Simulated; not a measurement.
# Br4Zn2I2PdAu, PBE: a self-consistent calculation at fixed positions

Program: an electronic-structure code (development build), plane waves with its own PAW datasets. The cell is a crystal's, with a point defect. It was generated, and needn't be a real material.

## Input

Lengths are in Å, energies in eV and positions fractional. Keys for the starting density, mixing and convergence are left out.

```yaml
crystal:
  lattice:
    - [-4.058641, 4.060058, 4.353243]
    - [4.06156, -4.061196, 4.357024]
    - [4.057077, 4.059632, -4.354304]
  atoms:
    - { symbol: Br, position: [0.21426, 0.23266, 0.42655] }
    - { symbol: Br, position: [0.207055, 0.820064, 0.997245] }
    - { symbol: Br, position: [0.810094, 0.795087, 0.600904] }
    - { symbol: Br, position: [0.794414, 0.228879, 0.004813] }
    - { symbol: Zn, position: [0.234286, 0.719121, 0.486544] }
    - { symbol: Zn, position: [0.75216, 0.25511, 0.493334] }
    - { symbol: I, position: [0.340846, 0.386772, 0.998306] }
    - { symbol: I, position: [0.676332, 0.671254, 0.022971] }
    - { symbol: Pd, position: [0.034973, 0.025077, 0.02119] }
    - { symbol: Au, position: [0.032453, 0.480397, 0.947561] }
kpoints:
  mp_grid: { grid: [3, 3, 3], shift: [0.0, 0.0, 0.0] }
magnetization:
  spin_polarized: false
scf:
  occupations: { method: fermi_dirac }
  lower_state_search: "off"
hamiltonian:
  pseudopotentials: { kind: paw }
  xc: pbe
basis:
  ecutwfc: 420
```

## Result

- Free energy: -52916.0756 eV per cell, -5291.6076 eV per atom (its zero depends on the PAW datasets)
- Energy extrapolated to zero smearing: -52916.0038 eV per cell
- Valence electrons: 123
- k-points at the start of the run: 14
- Spin: not polarised

Electrons near each atom are the smooth valence density's integral over a sphere (radii in Å: Br 1.40, Zn 1.40, I 1.40, Pd 1.40, Au 1.40). The spheres may overlap, only waves up to 11 Å⁻¹ are summed, and the values aren't ionic charges.

| Atom | Electrons |
|---|---|
| Br 1 | 6.14 |
| Br 2 | 6.59 |
| Br 3 | 6.08 |
| Br 4 | 6.18 |
| Zn 5 | 10.77 |
| Zn 6 | 10.84 |
| I 7 | 15.23 |
| I 8 | 15.08 |
| Pd 9 | 17.66 |
| Au 10 | 18.24 |

Long-wave Fourier components of the smooth valence density, as its integral over the cell times exp(-iG·r), in electrons:

| h k l | d, Å | Re | Im |
|---|---|---|---|
| 0 1 0 | 5.941 | -15.8 | -2.04 |
| 0 1 -1 | 5.940 | -11.0 | 4.82 |
| 1 0 0 | 5.939 | 24.9 | -6.17 |
| 1 0 -1 | 5.937 | 18.5 | -9.87 |
| 1 -1 0 | 5.742 | 9.01 | 7.49 |
| 0 0 1 | 5.740 | 39.8 | 0.74 |
| 1 1 -1 | 4.355 | -8.62 | 0.42 |
| 1 -1 1 | 4.060 | 28.7 | -1.27 |
| 1 -1 -1 | 4.059 | 30.8 | 10.7 |
| 0 2 -1 | 3.471 | 41.6 | 0.37 |
| 1 1 0 | 3.470 | 9.19 | 0.28 |
| 1 1 -2 | 3.469 | 17.1 | 6.76 |
| 2 0 -1 | 3.469 | 30.7 | -12.4 |
| 1 -2 1 | 3.353 | 3.75 | -7.56 |

This state isn't known to be the ground state.
